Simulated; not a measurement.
# Be4Li4P4, a composed functional: a self-consistent calculation at fixed positions

Program: an electronic-structure code (development build), plane waves with its own PAW datasets. The cell is strained, with displaced atoms. It was generated, and needn't be a real material.

## Input

Lengths are in Å, energies in eV and positions fractional. Keys for the starting density, mixing and convergence are left out.

```yaml
crystal:
  lattice:
    - [7.042937, -0.095199, -0.016687]
    - [-0.0476, 3.552802, 0.014625]
    - [-0.013914, 0.02439, 5.873272]
  atoms:
    - { symbol: Be, position: [0.984087, 0.026303, 0.011939] }
    - { symbol: Be, position: [0.487088, 0.04336, 0.007011] }
    - { symbol: Be, position: [0.266481, 0.454885, 0.979134] }
    - { symbol: Be, position: [0.749904, 0.45534, 0.028114] }
    - { symbol: Li, position: [0.222095, 0.025978, 0.681033] }
    - { symbol: Li, position: [0.748137, 0.004933, 0.671589] }
    - { symbol: Li, position: [0.997643, 0.51282, 0.298189] }
    - { symbol: Li, position: [0.530819, 0.543387, 0.30238] }
    - { symbol: P, position: [0.185712, 0.065334, 0.255909] }
    - { symbol: P, position: [0.724293, 0.948436, 0.238761] }
    - { symbol: P, position: [0.968151, 0.464701, 0.783481] }
    - { symbol: P, position: [0.491687, 0.522736, 0.829619] }
kpoints:
  mp_grid: { grid: [3, 5, 3], shift: [0.5, 0.5, 0.5] }
magnetization:
  spin_polarized: false
scf:
  occupations: { method: fermi_dirac }
  lower_state_search: "off"
hamiltonian:
  pseudopotentials: { kind: paw }
  xc: { exchange: r2scan, correlation: pbe }
basis:
  ecutwfc: 500
```

## Result

- Free energy: -4236.0908 eV per cell, -353.0076 eV per atom (its zero depends on the PAW datasets)
- Energy extrapolated to zero smearing: -4236.0907 eV per cell
- Valence electrons: 40
- k-points at the start of the run: 23
- Spin: not polarised

Electrons near each atom are the smooth valence density's integral over a sphere (radii in Å: Be 1.31, Li 1.40, P 1.39). The spheres may overlap, only waves up to 11 Å⁻¹ are summed, and the values aren't ionic charges.

| Atom | Electrons |
|---|---|
| Be 1 | 2.56 |
| Be 2 | 2.54 |
| Be 3 | 2.53 |
| Be 4 | 2.59 |
| Li 5 | 2.87 |
| Li 6 | 2.96 |
| Li 7 | 3.36 |
| Li 8 | 3.27 |
| P 9 | 4.83 |
| P 10 | 4.99 |
| P 11 | 4.89 |
| P 12 | 5.15 |

Long-wave Fourier components of the smooth valence density, as the integral over the cell of the density times exp(-iG·r), in electrons:

| h k l | d, Å | Re | Im |
|---|---|---|---|
| 1 0 0 | 7.041 | 1.29 | 1.51 |
| 0 0 1 | 5.873 | 4.75 | -1.20 |
| 1 0 -1 | 4.520 | -1.76 | 0.39 |
| 1 0 1 | 4.500 | -0.73 | -0.13 |
| 0 1 0 | 3.552 | -0.22 | -1.00 |
| 2 0 0 | 3.521 | 0.68 | -2.37 |
| 1 -1 0 | 3.206 | 2.58 | 1.21 |
| 1 1 0 | 3.137 | -0.90 | -1.93 |
| 0 1 1 | 3.050 | -0.78 | -1.04 |
| 0 1 -1 | 3.028 | -2.79 | -0.24 |
| 2 0 -1 | 3.026 | 4.88 | 1.26 |
| 2 0 1 | 3.014 | -1.23 | 0.89 |
| 0 0 2 | 2.937 | -9.17 | 1.10 |
| 1 -1 -1 | 2.825 | 0.30 | 1.14 |

This state isn't known to be the ground state.
